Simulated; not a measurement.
# F6PtNa2, HSE06: a self-consistent calculation at fixed positions

Program: an electronic-structure code (development build), plane waves with its own PAW datasets. The cell is a known structure type with other elements put in, at an estimated volume. It was generated, and needn't be a real material.

## Input

Lengths are in Å, energies in eV and positions fractional. Keys for the starting density, mixing and convergence are left out.

```yaml
crystal:
  lattice:
    - [5.366772, 0.0, 0.0]
    - [-2.683386, 4.647764, 0.0]
    - [0.0, 0.0, 4.323233]
  atoms:
    - { symbol: F, position: [0.15, 0.85, 0.25] }
    - { symbol: F, position: [0.15, 0.3, 0.25] }
    - { symbol: F, position: [0.7, 0.85, 0.25] }
    - { symbol: F, position: [0.85, 0.15, 0.75] }
    - { symbol: F, position: [0.3, 0.15, 0.75] }
    - { symbol: F, position: [0.85, 0.7, 0.75] }
    - { symbol: Pt, position: [0.0, 0.0, 0.0] }
    - { symbol: Na, position: [0.3333, 0.6667, 0.74] }
    - { symbol: Na, position: [0.6667, 0.3333, 0.26] }
kpoints:
  mp_grid: { grid: [2, 2, 3], shift: [0, 0, 0] }
magnetization:
  spin_polarized: false
scf:
  occupations: { method: fermi_dirac }
hamiltonian:
  pseudopotentials: { kind: paw }
  xc: hse06
basis:
  ecutwfc: 420
```

## Result

The hybrid ran on the mesh above. Its free energy and density were then corrected to a 4×4×4 mesh, by adding the change that a PBE run showed between the two meshes.

- Free energy: -20345.3914 eV per cell, -2260.5990 eV per atom (its zero depends on the PAW datasets)
- Valence electrons: 78
- k-points at the start of the run: 6
- Spin: not polarised

Electrons near each atom are the smooth valence density's integral over a sphere (radii in Å: F 0.96, Pt 1.40, Na 1.40). The spheres may overlap, only waves up to 11 Å⁻¹ are summed, and the values aren't ionic charges.

| Atom | Electrons |
|---|---|
| F 1 | 6.91 |
| F 2 | 6.91 |
| F 3 | 6.91 |
| F 4 | 6.91 |
| F 5 | 6.91 |
| F 6 | 6.91 |
| Pt 7 | 19.99 |
| Na 8 | 8.12 |
| Na 9 | 8.12 |

Long-wave Fourier components of the smooth valence density, as the integral over the cell of the density times exp(-iG·r), in electrons:

| h k l | d, Å | Re | Im |
|---|---|---|---|
| 0 1 0 | 4.648 | 17.5 | 0.00 |
| 1 0 0 | 4.648 | 17.5 | 0.00 |
| 1 -1 0 | 4.648 | 17.5 | 0.00 |
| 0 0 1 | 4.323 | 12.6 | 0.00 |
| 0 1 1 | 3.166 | 7.36 | 0.00 |
| 0 1 -1 | 3.166 | 15.6 | 0.00 |
| 1 0 1 | 3.166 | 15.6 | 0.00 |
| 1 0 -1 | 3.166 | 7.36 | 0.00 |
| 1 -1 1 | 3.166 | 7.36 | 0.00 |
| 1 -1 -1 | 3.166 | 15.6 | 0.00 |
| 1 1 0 | 2.683 | 12.8 | 0.00 |
| 1 -2 0 | 2.683 | 12.8 | 0.00 |
| 2 -1 0 | 2.683 | 12.8 | 0.00 |
| 0 2 0 | 2.324 | -11.1 | 0.00 |

This state isn't known to be the ground state.
